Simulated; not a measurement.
# I2Br4Rb2Pd, a composed functional: a self-consistent calculation at fixed positions

Program: an electronic-structure code (development build), plane waves with its own PAW datasets. The cell is a known structure type with other elements put in, then strained and with its atoms displaced. It was generated, and needn't be a real material.

## Input

Lengths are in Å, energies in eV and positions fractional. Keys for the starting density, mixing and convergence are left out.

```yaml
crystal:
  lattice:
    - [-4.139798, 4.253106, 4.549445]
    - [4.137255, -4.127513, 4.433344]
    - [4.121246, 4.108962, -4.435648]
  atoms:
    - { symbol: I, position: [0.348622, 0.353319, 0.988492] }
    - { symbol: I, position: [0.660673, 0.674597, 0.022837] }
    - { symbol: Br, position: [0.189845, 0.205581, 0.376419] }
    - { symbol: Br, position: [0.194205, 0.796702, 0.994096] }
    - { symbol: Br, position: [0.789602, 0.777324, 0.575869] }
    - { symbol: Br, position: [0.841247, 0.213486, 0.032392] }
    - { symbol: Rb, position: [0.751086, 0.237265, 0.495098] }
    - { symbol: Rb, position: [0.221971, 0.709492, 0.473813] }
    - { symbol: Pd, position: [0.975437, 0.985997, 0.98452] }
kpoints:
  mp_grid: { grid: [2, 2, 2], shift: [0, 0, 0] }
magnetization:
  spin_polarized: false
scf:
  occupations: { method: fermi_dirac }
hamiltonian:
  pseudopotentials: { kind: paw }
  xc: { preset: r2scan0, exx: 0.348 }
basis:
  ecutwfc: 500
```

## Result

The hybrid ran on the mesh above. Its free energy and density were then corrected to a 3×3×3 mesh, by adding the change that an r2SCAN run showed between the two meshes.

- Free energy: -39773.0223 eV per cell, -4419.2247 eV per atom (its zero depends on the PAW datasets)
- Valence electrons: 98
- k-points at the start of the run: 8
- Spin: not polarised

Electrons near each atom are the smooth valence density's integral over a sphere (radii in Å: I 1.40, Br 1.40, Rb 1.40, Pd 1.40). The spheres may overlap, only waves up to 11 Å⁻¹ are summed, and the values aren't ionic charges.

| Atom | Electrons |
|---|---|
| I 1 | 15.04 |
| I 2 | 15.05 |
| Br 3 | 6.24 |
| Br 4 | 6.18 |
| Br 5 | 6.18 |
| Br 6 | 6.43 |
| Rb 7 | 7.43 |
| Rb 8 | 7.44 |
| Pd 9 | 17.79 |

Long-wave Fourier components of the smooth valence density, as its integral over the cell times exp(-iG·r), in electrons:

| h k l | d, Å | Re | Im |
|---|---|---|---|
| 1 0 0 | 6.205 | 9.35 | 2.68 |
| 1 0 -1 | 6.080 | 4.03 | 0.32 |
| 0 1 0 | 6.077 | 4.58 | 2.65 |
| 0 1 -1 | 6.036 | 6.73 | 0.60 |
| 1 -1 0 | 5.888 | 33.7 | 4.67 |
| 0 0 1 | 5.862 | 32.9 | -3.11 |
| 1 1 -1 | 4.490 | 13.4 | 0.08 |
| 1 -1 1 | 4.180 | 37.7 | 2.91 |
| 1 -1 -1 | 4.129 | 34.8 | 0.85 |
| 2 0 -1 | 3.605 | 18.7 | 4.23 |
| 1 1 0 | 3.598 | 13.8 | 4.96 |
| 0 2 -1 | 3.537 | 16.3 | 4.02 |
| 1 1 -2 | 3.532 | 20.1 | 2.58 |
| 2 -1 0 | 3.480 | -5.41 | 3.99 |

This state isn't known to be the ground state.
